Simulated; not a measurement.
# O12Co2Re2Sr4, BLYP: a self-consistent calculation at fixed positions

Program: an electronic-structure code (development build), plane waves with its own PAW datasets. The cell is disordered. It was generated, and needn't be a real material.

## Input

Lengths are in Å, energies in eV and positions fractional. Keys for the starting density, mixing and convergence are left out.

```yaml
crystal:
  lattice:
    - [6.928929, -0.02816, -0.866775]
    - [1.425716, 6.039676, -0.485773]
    - [-1.257403, -0.054791, 6.141217]
  atoms:
    - { symbol: O, position: [0.310642, 0.637529, 0.652799] }
    - { symbol: O, position: [0.51286, 0.825076, 0.077922] }
    - { symbol: O, position: [0.996099, 0.271527, 0.870738] }
    - { symbol: O, position: [0.311373, 0.843714, 0.846456] }
    - { symbol: O, position: [0.999652, 0.839837, 0.751568] }
    - { symbol: O, position: [0.830815, 0.591, 0.859125] }
    - { symbol: O, position: [0.206334, 0.655338, 0.908572] }
    - { symbol: O, position: [0.006776, 0.996495, 0.989525] }
    - { symbol: Co, position: [0.231682, 0.106356, 0.651481], spin: 3.28 }
    - { symbol: Co, position: [0.283067, 0.128083, 0.040664], spin: 3.28 }
    - { symbol: Re, position: [0.678691, 0.925733, 0.75713], spin: 0.12 }
    - { symbol: Re, position: [0.033657, 0.50409, 0.593056], spin: 0.12 }
    - { symbol: Sr, position: [0.290692, 0.795094, 0.303695] }
    - { symbol: Sr, position: [0.460046, 0.300095, 0.466936] }
    - { symbol: Sr, position: [0.718239, 0.342379, 0.048382] }
    - { symbol: Sr, position: [0.827051, 0.918941, 0.352759] }
    - { symbol: O, position: [0.637358, 0.613016, 0.562597] }
    - { symbol: O, position: [0.542437, 0.672336, 0.831304] }
    - { symbol: O, position: [0.80153, 0.365217, 0.657365] }
    - { symbol: O, position: [0.166051, 0.454785, 0.112862] }
kpoints:
  mp_grid: { grid: [3, 3, 3], shift: [0.5, 0.0, 0.5] }
magnetization:
  spin_polarized: true
scf:
  occupations: { method: fermi_dirac }
  lower_state_search: "off"
hamiltonian:
  pseudopotentials: { kind: paw }
  xc: blyp
basis:
  ecutwfc: 420
```

## Result

- Free energy: -53067.8503 eV per cell, -2653.3925 eV per atom (its zero depends on the PAW datasets)
- Valence electrons: 176
- Spin: collinear
- Total spin moment of the cell: about 3.8 μB

Electrons near each atom are the smooth valence density's integral over a sphere (radii in Å: O 0.95, Co 1.39, Re 1.40, Sr 1.40). The spheres may overlap, only waves up to 11 Å⁻¹ are summed, and the values aren't ionic charges. The spin moments are the program's own, from other spheres that don't overlap.

| Atom | Electrons | Spin moment, μB |
|---|---|---|
| O 1 | 5.69 | -0.07 |
| O 2 | 5.62 | 0.00 |
| O 3 | 5.56 | 0.12 |
| O 4 | 5.68 | -0.05 |
| O 5 | 5.63 | 0.05 |
| O 6 | 5.55 | 0.17 |
| O 7 | 5.56 | 0.00 |
| O 8 | 5.56 | 0.11 |
| Co 9 | 16.66 | 1.11 |
| Co 10 | 16.89 | 1.34 |
| Re 11 | 13.52 | 0.27 |
| Re 12 | 13.47 | 0.21 |
| Sr 13 | 8.31 | 0.00 |
| Sr 14 | 8.36 | -0.01 |
| Sr 15 | 8.16 | 0.01 |
| Sr 16 | 8.24 | 0.00 |
| O 17 | 5.62 | 0.08 |
| O 18 | 5.57 | -0.26 |
| O 19 | 5.62 | 0.06 |
| O 20 | 5.48 | 0.11 |

Long-wave Fourier components of the smooth valence density, as its integral over the cell times exp(-iG·r), in electrons:

| h k l | d, Å | Re | Im |
|---|---|---|---|
| 1 0 0 | 6.476 | 4.65 | -21.4 |
| 0 1 0 | 6.042 | 10.2 | 5.87 |
| 0 0 1 | 5.927 | 9.54 | 42.1 |
| 1 0 -1 | 5.225 | 2.86 | -16.2 |
| 1 1 0 | 4.949 | -17.2 | -20.7 |
| 1 1 -1 | 4.462 | -12.0 | -4.59 |
| 0 1 -1 | 4.366 | 19.9 | -0.51 |
| 0 1 1 | 4.108 | 5.53 | -2.78 |
| 1 -1 0 | 4.028 | 1.81 | -4.65 |
| 1 0 1 | 3.835 | -2.78 | 2.05 |
| 1 -1 -1 | 3.584 | -1.23 | 1.55 |
| 1 1 1 | 3.364 | 13.7 | -20.2 |
| 2 0 -1 | 3.288 | -16.9 | 3.16 |
| 2 0 0 | 3.238 | -27.0 | -2.34 |

This state isn't known to be the ground state.
